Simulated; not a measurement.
# PbGeS4Li, HSE06: a self-consistent calculation at fixed positions

Program: an electronic-structure code (development build), plane waves with its own PAW datasets. The cell is a crystal's, with a point defect. It was generated, and needn't be a real material.

## Input

Lengths are in Å, energies in eV and positions fractional. Keys for the starting density, mixing and convergence are left out.

```yaml
crystal:
  lattice:
    - [-3.337495, 3.347635, 4.009329]
    - [3.407292, -3.299755, 4.02775]
    - [3.301189, 3.263449, -3.969087]
  atoms:
    - { symbol: Pb, position: [0.985957, 0.986801, 0.972663] }
    - { symbol: Ge, position: [0.493808, 0.506286, 0.001567] }
    - { symbol: S, position: [0.497226, 0.499057, 0.623086] }
    - { symbol: S, position: [0.543105, 0.1409, 0.012095] }
    - { symbol: S, position: [0.870018, 0.863923, 0.396577] }
    - { symbol: S, position: [0.121611, 0.515347, 0.977135] }
    - { symbol: Li, position: [0.759726, 0.250996, 0.506324] }
kpoints:
  mp_grid: { grid: [2, 2, 2], shift: [0, 0, 0] }
magnetization:
  spin_polarized: false
scf:
  occupations: { method: fermi_dirac }
hamiltonian:
  pseudopotentials: { kind: paw }
  xc: hse06
basis:
  ecutwfc: 420
```

## Result

The hybrid ran on the mesh above. Its free energy and density were then corrected to a 4×4×4 mesh, by adding the change that a PBE run showed between the two meshes.

- Free energy: -20023.5943 eV per cell, -2860.5135 eV per atom (its zero depends on the PAW datasets)
- Valence electrons: 55
- k-points at the start of the run: 8
- Spin: not polarised

Electrons near each atom are the smooth valence density's integral over a sphere (radii in Å: Pb 1.40, Ge 1.40, S 1.32, Li 1.40). The spheres may overlap, only waves up to 11 Å⁻¹ are summed, and the values aren't ionic charges.

| Atom | Electrons |
|---|---|
| Pb 1 | 11.69 |
| Ge 2 | 13.03 |
| S 3 | 5.20 |
| S 4 | 5.18 |
| S 5 | 5.20 |
| S 6 | 5.25 |
| Li 7 | 2.83 |

Long-wave Fourier components of the smooth valence density, as its integral over the cell times exp(-iG·r), in electrons:

| h k l | d, Å | Re | Im |
|---|---|---|---|
| 0 1 0 | 5.194 | -4.41 | -0.64 |
| 1 0 0 | 5.136 | -3.52 | 4.10 |
| 1 0 -1 | 5.106 | -4.16 | -4.01 |
| 0 1 -1 | 5.075 | -3.73 | 1.76 |
| 1 -1 0 | 4.734 | 21.2 | 1.16 |
| 0 0 1 | 4.682 | 21.4 | 2.42 |
| 1 1 -1 | 4.018 | 9.61 | 0.74 |
| 1 -1 -1 | 3.354 | 11.1 | -0.47 |
| 1 -1 1 | 3.305 | 10.1 | 2.25 |
| 1 1 0 | 3.081 | 18.7 | 8.57 |
| 0 2 -1 | 3.069 | 18.1 | -8.63 |
| 2 0 -1 | 3.058 | 17.8 | -7.48 |
| 1 1 -2 | 3.018 | 18.8 | 7.22 |
| 1 -2 0 | 2.823 | -1.30 | -8.84 |

This state isn't known to be the ground state.
